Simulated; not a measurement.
# RhLiTb2, PBE +U: a self-consistent calculation at fixed positions

Program: an electronic-structure code (development build), plane waves with its own PAW datasets. The cell is a known structure type with other elements put in, at an estimated volume. It was generated, and needn't be a real material.

## Input

Lengths are in Å, energies in eV and positions fractional. Keys for the starting density, mixing and convergence are left out.

```yaml
crystal:
  lattice:
    - [3.78952148, 0.0, 0.0]
    - [-1.89476024, 3.2818253, 0.0]
    - [-1.89476024, 1.0939421, 5.98125686]
  atoms:
    - { symbol: Rh, position: [0.0, 0.0, 0.0], spin: 1.0 }
    - { symbol: Li, position: [0.5, 0.5, 0.5] }
    - { symbol: Tb, position: [0.25, 0.75, 0.75], spin: 6.0 }
    - { symbol: Tb, position: [0.75, 0.25, 0.25], spin: 6.0 }
kpoints:
  mp_grid: { grid: [6, 6, 3], shift: [0.5, 0.5, 0.0] }
magnetization:
  spin_polarized: true
scf:
  occupations: { method: fermi_dirac }
hamiltonian:
  pseudopotentials: { kind: paw }
  xc: pbe
  hubbard:
    projectors: all-electron-ortho-atomic
    sites: [{ species: Tb, l: f, u: 4.67, j: 0.89 }]
basis:
  ecutwfc: 420
```

## Result

- Free energy: -26493.4349 eV per cell, -6623.3587 eV per atom (its zero depends on the PAW datasets)
- Energy extrapolated to zero smearing: -26493.3766 eV per cell
- Valence electrons: 58
- k-points at the start of the run: 33
- Spin: collinear
- Total spin moment of the cell: about 13.3 μB

Electrons near each atom are the smooth valence density's integral over a sphere (radii in Å: Rh 1.40, Li 1.40, Tb 1.40). The spheres may overlap, only waves up to 11 Å⁻¹ are summed, and the values aren't ionic charges. The spin moments are the program's own, from other spheres that don't overlap.

| Atom | Electrons | Spin moment, μB |
|---|---|---|
| Rh 1 | 16.64 | -0.03 |
| Li 2 | 3.20 | 0.21 |
| Tb 3 | 17.06 | 6.11 |
| Tb 4 | 17.06 | 6.11 |

Long-wave Fourier components of the smooth valence density, as its integral over the cell times exp(-iG·r), in electrons:

| h k l | d, Å | Re | Im |
|---|---|---|---|
| 0 0 1 | 5.981 | 12.5 | 0.00 |
| 0 1 0 | 3.228 | 9.53 | 0.00 |
| 1 0 0 | 3.228 | 9.53 | 0.00 |
| 1 -1 -1 | 3.228 | 9.52 | 0.00 |
| 0 1 1 | 3.082 | -10.6 | 0.00 |
| 1 0 -1 | 3.082 | -10.6 | 0.00 |
| 1 -1 0 | 3.082 | -10.6 | 0.00 |
| 0 0 2 | 2.991 | -10.4 | 0.00 |
| 1 0 1 | 2.649 | 31.9 | 0.00 |
| 0 1 -1 | 2.649 | 31.9 | 0.00 |
| 1 -1 -2 | 2.649 | 31.9 | 0.00 |
| 0 1 2 | 2.422 | 6.98 | 0.00 |
| 1 0 -2 | 2.422 | 6.98 | 0.00 |
| 1 -1 1 | 2.422 | 6.99 | 0.00 |

This state isn't known to be the ground state. An open f shell has many self-consistent states, and a run often ends in a higher one.
